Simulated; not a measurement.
# Ti2Cl4, LDA: a self-consistent calculation at fixed positions

Program: an electronic-structure code (development build), plane waves with its own PAW datasets. The cell is a known structure type with other elements put in, at an estimated volume. It was generated, and needn't be a real material.

## Input

Lengths are in Å, energies in eV and positions fractional. Keys for the starting density, mixing and convergence are left out.

```yaml
crystal:
  lattice:
    - [6.08929278, 0.0, 0.0]
    - [0.0, 6.08929278, 0.0]
    - [0.0, 0.0, 4.00280682]
  atoms:
    - { symbol: Ti, position: [0.0, 0.0, 0.0], spin: 2.0 }
    - { symbol: Ti, position: [0.5, 0.5, 0.5], spin: 2.0 }
    - { symbol: Cl, position: [0.304, 0.304, 0.0] }
    - { symbol: Cl, position: [0.696, 0.696, 0.0] }
    - { symbol: Cl, position: [0.804, 0.196, 0.5] }
    - { symbol: Cl, position: [0.196, 0.804, 0.5] }
kpoints:
  mp_grid: { grid: [3, 3, 5], shift: [0.5, 0.5, 0.0] }
magnetization:
  spin_polarized: true
scf:
  occupations: { method: fermi_dirac }
hamiltonian:
  pseudopotentials: { kind: paw }
  xc: lda
basis:
  ecutwfc: 420
```

## Result

- Free energy: -9084.1123 eV per cell, -1514.0187 eV per atom (its zero depends on the PAW datasets)
- Energy extrapolated to zero smearing: -9084.0066 eV per cell
- Valence electrons: 52
- k-points at the start of the run: 9
- Spin: collinear
- Total spin moment of the cell: about 4.0 μB

Electrons near each atom are the smooth valence density's integral over a sphere (radii in Å: Ti 1.40, Cl 1.28). The spheres may overlap, only waves up to 11 Å⁻¹ are summed, and the values aren't ionic charges. The spin moments are the program's own, from other spheres that don't overlap.

| Atom | Electrons | Spin moment, μB |
|---|---|---|
| Ti 1 | 10.63 | 1.55 |
| Ti 2 | 10.63 | 1.55 |
| Cl 3 | 6.20 | -0.01 |
| Cl 4 | 6.20 | -0.01 |
| Cl 5 | 6.20 | -0.01 |
| Cl 6 | 6.20 | -0.01 |

Long-wave Fourier components of the smooth valence density, as its integral over the cell times exp(-iG·r), in electrons:

| h k l | d, Å | Re | Im |
|---|---|---|---|
| 1 1 0 | 4.306 | 20.2 | 0.00 |
| 1 -1 0 | 4.306 | 20.2 | 0.00 |
| 0 1 1 | 3.345 | 10.4 | 0.00 |
| 0 1 -1 | 3.345 | 10.4 | 0.00 |
| 1 0 1 | 3.345 | 10.4 | 0.00 |
| 1 0 -1 | 3.345 | 10.4 | 0.00 |
| 0 2 0 | 3.045 | 3.80 | 0.00 |
| 2 0 0 | 3.045 | 3.80 | 0.00 |
| 1 1 1 | 2.932 | -12.0 | 0.00 |
| 1 1 -1 | 2.932 | -12.0 | 0.00 |
| 1 -1 1 | 2.932 | 12.0 | 0.00 |
| 1 -1 -1 | 2.932 | 12.0 | 0.00 |
| 1 2 0 | 2.723 | 7.10 | 0.00 |
| 1 -2 0 | 2.723 | -7.10 | 0.00 |

This state isn't known to be the ground state.
